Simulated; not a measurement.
# Cs2Gd2Zn2Se6, r2SCAN: a self-consistent calculation at fixed positions

Program: an electronic-structure code (development build), plane waves with its own PAW datasets. The cell matches entry 4320317 of the Crystallography Open Database, at 1.011 times its volume per atom.

## Input

Lengths are in Å, energies in eV and positions fractional. Keys for the starting density, mixing and convergence are left out.

```yaml
crystal:
  lattice:
    - [4.18343, 0.0, 0.0]
    - [2.091715, -7.910922, 0.0]
    - [0.0, 0.0, -11.048595]
  atoms:
    - { symbol: Cs, position: [0.74062, 0.51876, 0.75] }
    - { symbol: Cs, position: [0.25938, 0.48124, 0.25] }
    - { symbol: Gd, position: [0.0, 0.0, 0.0] }
    - { symbol: Gd, position: [0.0, 0.0, 0.5] }
    - { symbol: Zn, position: [0.4595, 0.081, 0.75] }
    - { symbol: Zn, position: [0.5405, 0.919, 0.25] }
    - { symbol: Se, position: [0.38022, 0.23956, 0.93982] }
    - { symbol: Se, position: [0.61978, 0.76044, 0.43982] }
    - { symbol: Se, position: [0.61978, 0.76044, 0.06018] }
    - { symbol: Se, position: [0.38022, 0.23956, 0.56018] }
    - { symbol: Se, position: [0.05448, 0.89104, 0.75] }
    - { symbol: Se, position: [0.94552, 0.10896, 0.25] }
kpoints:
  mp_grid: { grid: [5, 3, 2], shift: [0.5, 0.5, 0.5] }
magnetization:
  spin_polarized: false
scf:
  occupations: { method: fermi_dirac }
  lower_state_search: standard
hamiltonian:
  pseudopotentials: { kind: paw }
  xc: r2scan
basis:
  ecutwfc: 500
```

## Result

- Free energy: -69587.2307 eV per cell, -5798.9359 eV per atom (its zero depends on the PAW datasets)
- Energy extrapolated to zero smearing: -69587.0586 eV per cell
- Valence electrons: 174
- k-points at the start of the run: 8
- Spin: not polarised

Electrons near each atom are the smooth valence density's integral over a sphere (radii in Å: Cs 1.40, Gd 1.40, Zn 1.40, Se 1.40). The spheres may overlap, only waves up to 11 Å⁻¹ are summed, and the values aren't ionic charges.

| Atom | Electrons |
|---|---|
| Cs 1 | 6.71 |
| Cs 2 | 6.71 |
| Gd 3 | 15.73 |
| Gd 4 | 15.73 |
| Zn 5 | 11.31 |
| Zn 6 | 11.31 |
| Se 7 | 15.12 |
| Se 8 | 15.12 |
| Se 9 | 15.12 |
| Se 10 | 15.12 |
| Se 11 | 15.16 |
| Se 12 | 15.16 |

Long-wave Fourier components of the smooth valence density, as its integral over the cell times exp(-iG·r), in electrons:

| h k l | d, Å | Re | Im |
|---|---|---|---|
| 0 1 0 | 7.911 | 64.6 | 0.00 |
| 0 1 1 | 6.432 | 12.1 | 0.00 |
| 0 1 -1 | 6.432 | -12.1 | 0.00 |
| 0 0 2 | 5.524 | 9.12 | 0.00 |
| 0 1 2 | 4.529 | 2.17 | 0.00 |
| 0 1 -2 | 4.529 | 2.17 | 0.00 |
| 1 0 0 | 4.044 | -6.78 | 0.00 |
| 1 1 0 | 4.044 | -6.81 | 0.00 |
| 0 2 0 | 3.955 | -1.07 | 0.00 |
| 1 0 1 | 3.798 | 17.0 | 0.00 |
| 1 0 -1 | 3.798 | -17.0 | 0.00 |
| 1 1 1 | 3.798 | -17.0 | 0.00 |
| 1 1 -1 | 3.798 | 17.0 | 0.00 |
| 0 2 1 | 3.724 | -4.04 | 0.00 |

This state isn't known to be the ground state.
